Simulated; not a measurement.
# Sr2Cr3S2O2, PBE +U: a self-consistent calculation at fixed positions

Program: an electronic-structure code (development build), plane waves with its own PAW datasets. The cell is a known structure type with other elements put in, at an estimated volume. It was generated, and needn't be a real material.

## Input

Lengths are in Å, energies in eV and positions fractional. Keys for the starting density, mixing and convergence are left out.

```yaml
crystal:
  lattice:
    - [0.0, 3.94259, 0.0]
    - [3.94259, 0.0, 0.0]
    - [1.971295, 1.971295, -9.161242]
  atoms:
    - { symbol: Sr, position: [0.5921, 0.5921, 0.8158] }
    - { symbol: Sr, position: [0.4079, 0.4079, 0.1842] }
    - { symbol: Cr, position: [0.0, 0.0, 0.0], spin: 3.0 }
    - { symbol: S, position: [0.171, 0.171, 0.658] }
    - { symbol: S, position: [0.829, 0.829, 0.342] }
    - { symbol: Cr, position: [0.25, 0.75, 0.5], spin: 3.0 }
    - { symbol: Cr, position: [0.75, 0.25, 0.5], spin: 3.0 }
    - { symbol: O, position: [0.0, 0.5, 0.0] }
    - { symbol: O, position: [0.5, 0.0, 0.0] }
kpoints:
  mp_grid: { grid: [5, 5, 2], shift: [0.0, 0.0, 0.5] }
magnetization:
  spin_polarized: true
scf:
  occupations: { method: fermi_dirac, width: 0.0469 }
hamiltonian:
  pseudopotentials: { kind: paw }
  xc: pbe
  hubbard:
    projectors: all-electron-ortho-atomic
    sites:
      - { species: Cr, l: d, u_eff: 5.32 }
      - { species: O, l: p, u_eff: 0.0 }
    v: [{ species: [Cr, O], l: [d, p], v: 0.82, r_cut: 2.366 }]
basis:
  ecutwfc: 420
```

## Result

- Free energy: -20162.6326 eV per cell, -2240.2925 eV per atom (its zero depends on the PAW datasets)
- Energy extrapolated to zero smearing: -20162.6326 eV per cell
- Valence electrons: 86
- k-points at the start of the run: 25 (the crystal's symmetry wasn't imposed)
- Spin: collinear
- Total spin moment of the cell: about 4.0 μB

Electrons near each atom are the smooth valence density's integral over a sphere (radii in Å: Sr 1.40, Cr 1.40, S 1.32, O 0.95). The spheres may overlap, only waves up to 11 Å⁻¹ are summed, and the values aren't ionic charges. The spin moments are the program's own, from other spheres that don't overlap.

| Atom | Electrons | Spin moment, μB |
|---|---|---|
| Sr 1 | 8.12 | 0.01 |
| Sr 2 | 8.12 | 0.01 |
| Cr 3 | 13.84 | 2.92 |
| S 4 | 5.58 | 0.02 |
| S 5 | 5.58 | 0.02 |
| Cr 6 | 13.45 | 3.79 |
| Cr 7 | 13.45 | -3.77 |
| O 8 | 5.76 | 0.01 |
| O 9 | 5.76 | 0.01 |

Long-wave Fourier components of the smooth valence density, as its integral over the cell times exp(-iG·r), in electrons:

| h k l | d, Å | Re | Im |
|---|---|---|---|
| 0 0 1 | 9.161 | -0.40 | 0.00 |
| 0 0 2 | 4.581 | 32.9 | 0.00 |
| 0 1 0 | 3.854 | 4.24 | 0.00 |
| 0 1 1 | 3.854 | 4.24 | 0.00 |
| 1 0 0 | 3.854 | 4.24 | 0.00 |
| 1 0 1 | 3.854 | 4.24 | 0.00 |
| 0 1 2 | 3.312 | 5.40 | 0.00 |
| 0 1 -1 | 3.312 | 5.40 | 0.00 |
| 1 0 2 | 3.312 | 5.40 | 0.00 |
| 1 0 -1 | 3.312 | 5.40 | 0.00 |
| 0 0 3 | 3.054 | -4.03 | 0.00 |
| 1 1 1 | 2.788 | -4.60 | 0.00 |
| 1 -1 0 | 2.788 | -4.60 | 0.00 |
| 0 1 3 | 2.684 | 19.1 | 0.00 |

This state isn't known to be the ground state.
